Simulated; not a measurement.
# PtGe2, r2SCAN: a self-consistent calculation at fixed positions

Program: an electronic-structure code (development build), plane waves with its own PAW datasets. The cell is a known structure type with other elements put in, then strained and with its atoms displaced. It was generated, and needn't be a real material.

## Input

Lengths are in Å, energies in eV and positions fractional. Keys for the starting density, mixing and convergence are left out.

```yaml
crystal:
  lattice:
    - [-0.016247, 2.893949, 2.969066]
    - [2.910965, 0.011659, 2.94116]
    - [2.936549, 2.891627, -0.013925]
  atoms:
    - { symbol: Pt, position: [0.032317, 0.00815, 0.989291] }
    - { symbol: Ge, position: [0.232806, 0.26412, 0.215595] }
    - { symbol: Ge, position: [0.715857, 0.702829, 0.782814] }
kpoints:
  mp_grid: { grid: [5, 5, 5], shift: [0.0, 0.0, 0.5] }
magnetization:
  spin_polarized: false
scf:
  occupations: { method: fermi_dirac }
  lower_state_search: "off"
hamiltonian:
  pseudopotentials: { kind: paw }
  xc: r2scan
basis:
  ecutwfc: 500
```

## Result

- Free energy: -21142.5596 eV per cell, -7047.5199 eV per atom (its zero depends on the PAW datasets)
- Energy extrapolated to zero smearing: -21142.5425 eV per cell
- Valence electrons: 46
- k-points at the start of the run: 63
- Spin: not polarised

Electrons near each atom are the smooth valence density's integral over a sphere (radii in Å: Pt 1.40, Ge 1.40). The spheres may overlap, only waves up to 11 Å⁻¹ are summed, and the values aren't ionic charges.

| Atom | Electrons |
|---|---|
| Pt 1 | 17.53 |
| Ge 2 | 13.29 |
| Ge 3 | 13.34 |

Long-wave Fourier components of the smooth valence density, as the integral over the cell of the density times exp(-iG·r), in electrons:

| h k l | d, Å | Re | Im |
|---|---|---|---|
| 1 0 0 | 3.397 | 10.8 | -2.65 |
| 0 0 1 | 3.393 | 16.4 | 0.84 |
| 1 1 1 | 3.372 | 12.5 | -2.09 |
| 0 1 0 | 3.354 | 8.09 | -1.04 |
| 1 1 0 | 2.962 | -7.56 | -7.58 |
| 0 1 1 | 2.932 | -8.30 | -1.90 |
| 1 0 1 | 2.887 | -8.02 | -4.51 |
| 1 0 -1 | 2.099 | 21.1 | 0.43 |
| 2 1 1 | 2.072 | 19.8 | 3.66 |
| 1 2 1 | 2.069 | 20.0 | 3.71 |
| 0 1 -1 | 2.062 | 20.3 | 0.56 |
| 1 1 2 | 2.060 | 20.8 | 3.19 |
| 1 -1 0 | 2.054 | 21.2 | -0.16 |
| 2 1 0 | 1.789 | 8.04 | -0.68 |

This state isn't known to be the ground state.
